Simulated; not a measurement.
# Li4Ge2Pb, r2SCAN: a self-consistent calculation at fixed positions

Program: an electronic-structure code (development build), plane waves with its own PAW datasets. The cell is a known structure type with other elements put in, then strained and with its atoms displaced. It was generated, and needn't be a real material.

## Input

Lengths are in Å, energies in eV and positions fractional. Keys for the starting density, mixing and convergence are left out.

```yaml
crystal:
  lattice:
    - [5.007873, 0.015476, 0.004636]
    - [-2.490534, 4.305476, 0.008251]
    - [-2.493517, 1.445667, 6.387532]
  atoms:
    - { symbol: Li, position: [0.78102, 0.202662, 0.36667] }
    - { symbol: Li, position: [0.209733, 0.773764, 0.641697] }
    - { symbol: Li, position: [0.911551, 0.066398, 0.779553] }
    - { symbol: Li, position: [0.063582, 0.882148, 0.236287] }
    - { symbol: Ge, position: [0.607118, 0.366184, 0.90116] }
    - { symbol: Ge, position: [0.371223, 0.615391, 0.092295] }
    - { symbol: Pb, position: [0.479644, 0.493472, 0.491161] }
kpoints:
  mp_grid: { grid: [4, 4, 3], shift: [0.0, 0.5, 0.5] }
magnetization:
  spin_polarized: false
scf:
  occupations: { method: methfessel_paxton, width: 0.206 }
  lower_state_search: "off"
hamiltonian:
  pseudopotentials: { kind: paw }
  xc: r2scan
basis:
  ecutwfc: 500
```

## Result

- Free energy: -21347.4753 eV per cell, -3049.6393 eV per atom (its zero depends on the PAW datasets)
- Energy extrapolated to zero smearing: -21347.4743 eV per cell
- Valence electrons: 54
- k-points at the start of the run: 24
- Spin: not polarised

Electrons near each atom are the smooth valence density's integral over a sphere (radii in Å: Li 1.40, Ge 1.40, Pb 1.40). The spheres may overlap, only waves up to 11 Å⁻¹ are summed, and the values aren't ionic charges.

| Atom | Electrons |
|---|---|
| Li 1 | 2.56 |
| Li 2 | 2.55 |
| Li 3 | 2.45 |
| Li 4 | 2.49 |
| Ge 5 | 12.73 |
| Ge 6 | 12.76 |
| Pb 7 | 12.27 |

Long-wave Fourier components of the smooth valence density, as its integral over the cell times exp(-iG·r), in electrons:

| h k l | d, Å | Re | Im |
|---|---|---|---|
| 0 0 1 | 6.386 | 6.41 | -0.18 |
| 1 0 0 | 4.239 | -21.9 | -2.10 |
| 1 -1 -1 | 4.214 | -16.8 | -0.35 |
| 0 1 0 | 4.203 | -21.5 | -0.68 |
| 1 0 -1 | 3.949 | 3.13 | 0.56 |
| 0 1 1 | 3.940 | 4.36 | 0.72 |
| 1 -1 0 | 3.936 | 8.77 | 0.83 |
| 1 0 1 | 3.224 | -10.9 | -0.31 |
| 1 -1 -2 | 3.209 | -9.06 | 0.38 |
| 0 1 -1 | 3.197 | -11.0 | -0.96 |
| 0 0 2 | 3.193 | 11.2 | 1.60 |
| 0 1 2 | 2.872 | 1.44 | -0.41 |
| 1 0 -2 | 2.867 | 0.39 | -0.13 |
| 1 -1 1 | 2.865 | 4.69 | -0.52 |

This state isn't known to be the ground state.
